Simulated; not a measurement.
# Se4Ta2Sn2Li2Ce2, r2SCAN: a self-consistent calculation at fixed positions

Program: an electronic-structure code (development build), plane waves with its own PAW datasets. The cell is a stack of two films. It was generated, and needn't be a real material.

## Input

Lengths are in Å, energies in eV and positions fractional. Keys for the starting density, mixing and convergence are left out.

```yaml
crystal:
  lattice:
    - [4.257992, -0.001263, 0.013367]
    - [0.002066, -6.970372, 0.017461]
    - [0.035101, -0.028018, 11.24461]
  atoms:
    - { symbol: Se, position: [0.347605, 0.06252, 0.161097] }
    - { symbol: Se, position: [0.855346, 0.941993, 0.360871] }
    - { symbol: Se, position: [0.788868, 0.565186, 0.156368] }
    - { symbol: Se, position: [0.324237, 0.448326, 0.366254] }
    - { symbol: Ta, position: [0.252894, 0.379467, 0.052773] }
    - { symbol: Ta, position: [0.814733, 0.283859, 0.28133] }
    - { symbol: Sn, position: [0.95071, 0.683205, 0.570634] }
    - { symbol: Sn, position: [0.50577, 0.17326, 0.847767] }
    - { symbol: Li, position: [0.459366, 0.946451, 0.564139] }
    - { symbol: Li, position: [0.942342, 0.447665, 0.837026] }
    - { symbol: Ce, position: [0.988131, 0.202394, 0.573924] }
    - { symbol: Ce, position: [0.518381, 0.706039, 0.855035] }
kpoints:
  mp_grid: { grid: [4, 3, 2], shift: [0.5, 0.5, 0.5] }
magnetization:
  spin_polarized: false
scf:
  occupations: { method: fermi_dirac }
  lower_state_search: standard
hamiltonian:
  pseudopotentials: { kind: paw }
  xc: r2scan
basis:
  ecutwfc: 500
```

## Result

- Free energy: -67468.9623 eV per cell, -5622.4135 eV per atom (its zero depends on the PAW datasets)
- Energy extrapolated to zero smearing: -67468.6391 eV per cell
- Valence electrons: 148
- k-points at the start of the run: 12
- Spin: not polarised

Electrons near each atom are the smooth valence density's integral over a sphere (radii in Å: Se 1.40, Ta 1.40, Sn 1.40, Li 1.40, Ce 1.40). The spheres may overlap, only waves up to 11 Å⁻¹ are summed, and the values aren't ionic charges.

| Atom | Electrons |
|---|---|
| Se 1 | 14.99 |
| Se 2 | 15.02 |
| Se 3 | 15.18 |
| Se 4 | 15.10 |
| Ta 5 | 10.94 |
| Ta 6 | 11.16 |
| Sn 7 | 12.13 |
| Sn 8 | 12.24 |
| Li 9 | 2.76 |
| Li 10 | 2.94 |
| Ce 11 | 9.27 |
| Ce 12 | 9.26 |

Long-wave Fourier components of the smooth valence density, as its integral over the cell times exp(-iG·r), in electrons:

| h k l | d, Å | Re | Im |
|---|---|---|---|
| 0 0 1 | 11.244 | -2.89 | -31.6 |
| 0 1 0 | 6.970 | -9.71 | -17.5 |
| 0 1 1 | 5.938 | -17.0 | -4.27 |
| 0 1 -1 | 5.911 | 4.08 | -13.8 |
| 0 0 2 | 5.622 | -10.1 | 3.77 |
| 0 1 2 | 4.387 | -0.43 | 11.2 |
| 0 1 -2 | 4.365 | -9.89 | 3.08 |
| 1 0 0 | 4.258 | 0.65 | 4.97 |
| 1 0 1 | 3.990 | -22.9 | -15.7 |
| 1 0 -1 | 3.974 | -28.1 | -2.05 |
| 0 0 3 | 3.748 | -15.8 | 5.61 |
| 1 1 0 | 3.635 | -21.7 | 10.6 |
| 1 -1 0 | 3.633 | 9.90 | -8.09 |
| 0 2 0 | 3.485 | 10.9 | -9.32 |

This state isn't known to be the ground state.
